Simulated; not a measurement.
# Na10Ir6, PBE: a self-consistent calculation at fixed positions

Program: an electronic-structure code (development build), plane waves with its own PAW datasets. The cell is a known structure type with other elements put in, then strained and with its atoms displaced. It was generated, and needn't be a real material.

## Input

Lengths are in Å, energies in eV and positions fractional. Keys for the starting density, mixing and convergence are left out.

```yaml
crystal:
  lattice:
    - [-0.115731, -0.072944, 5.526676]
    - [4.802207, -4.960142, 2.723253]
    - [5.057761, 5.099965, -2.940095]
  atoms:
    - { symbol: Na, position: [0.215771, 0.859954, 0.304697] }
    - { symbol: Na, position: [0.074344, 0.692069, 0.853878] }
    - { symbol: Na, position: [0.764015, 0.130376, 0.684186] }
    - { symbol: Na, position: [0.937501, 0.299725, 0.145343] }
    - { symbol: Na, position: [0.259628, 0.318766, 0.847324] }
    - { symbol: Na, position: [0.435998, 0.858942, 0.701768] }
    - { symbol: Na, position: [0.742786, 0.693093, 0.148458] }
    - { symbol: Na, position: [0.573661, 0.136631, 0.295424] }
    - { symbol: Na, position: [0.694771, 0.489128, 0.484633] }
    - { symbol: Na, position: [0.25423, 0.51413, 0.518256] }
    - { symbol: Ir, position: [0.22916, 0.012183, 0.974381] }
    - { symbol: Ir, position: [0.767806, 0.996297, 0.0005] }
    - { symbol: Ir, position: [0.660969, 0.489631, 0.823479] }
    - { symbol: Ir, position: [0.148266, 0.191534, 0.474574] }
    - { symbol: Ir, position: [0.328085, 0.502706, 0.176714] }
    - { symbol: Ir, position: [0.84995, 0.798337, 0.468458] }
kpoints:
  mp_grid: { grid: [4, 3, 3], shift: [0.5, 0.5, 0.0] }
magnetization:
  spin_polarized: false
scf:
  occupations: { method: fermi_dirac }
  lower_state_search: "off"
hamiltonian:
  pseudopotentials: { kind: paw }
  xc: pbe
basis:
  ecutwfc: 420
```

## Result

- Free energy: -86456.2265 eV per cell, -5403.5142 eV per atom (its zero depends on the PAW datasets)
- Energy extrapolated to zero smearing: -86455.8491 eV per cell
- Valence electrons: 192
- k-points at the start of the run: 18
- Spin: not polarised

Electrons near each atom are the smooth valence density's integral over a sphere (radii in Å: Na 1.40, Ir 1.40). The spheres may overlap, only waves up to 11 Å⁻¹ are summed, and the values aren't ionic charges.

| Atom | Electrons |
|---|---|
| Na 1 | 8.73 |
| Na 2 | 8.65 |
| Na 3 | 8.68 |
| Na 4 | 8.80 |
| Na 5 | 8.64 |
| Na 6 | 8.65 |
| Na 7 | 8.79 |
| Na 8 | 8.67 |
| Na 9 | 8.81 |
| Na 10 | 8.94 |
| Ir 11 | 15.80 |
| Ir 12 | 15.82 |
| Ir 13 | 15.82 |
| Ir 14 | 15.82 |
| Ir 15 | 15.82 |
| Ir 16 | 15.86 |

Long-wave Fourier components of the smooth valence density, as its integral over the cell times exp(-iG·r), in electrons:

| h k l | d, Å | Re | Im |
|---|---|---|---|
| 0 0 1 | 7.109 | 6.29 | -3.05 |
| 0 1 0 | 6.917 | 3.21 | -0.48 |
| 0 1 -1 | 4.991 | 7.16 | -0.76 |
| 0 1 1 | 4.925 | 9.27 | -1.40 |
| 1 0 -1 | 4.906 | 2.70 | 4.20 |
| 1 1 -1 | 4.886 | -1.75 | -2.90 |
| 1 0 0 | 4.779 | 4.54 | -0.75 |
| 1 1 0 | 4.732 | 1.50 | 2.77 |
| 1 1 -2 | 3.565 | -16.3 | 1.43 |
| 1 0 -2 | 3.560 | 16.5 | -3.72 |
| 0 0 2 | 3.554 | 13.6 | 10.4 |
| 1 -1 -1 | 3.471 | -12.1 | 4.74 |
| 0 2 0 | 3.459 | 16.0 | -1.52 |
| 1 2 -1 | 3.450 | 15.4 | -2.89 |

This state isn't known to be the ground state.
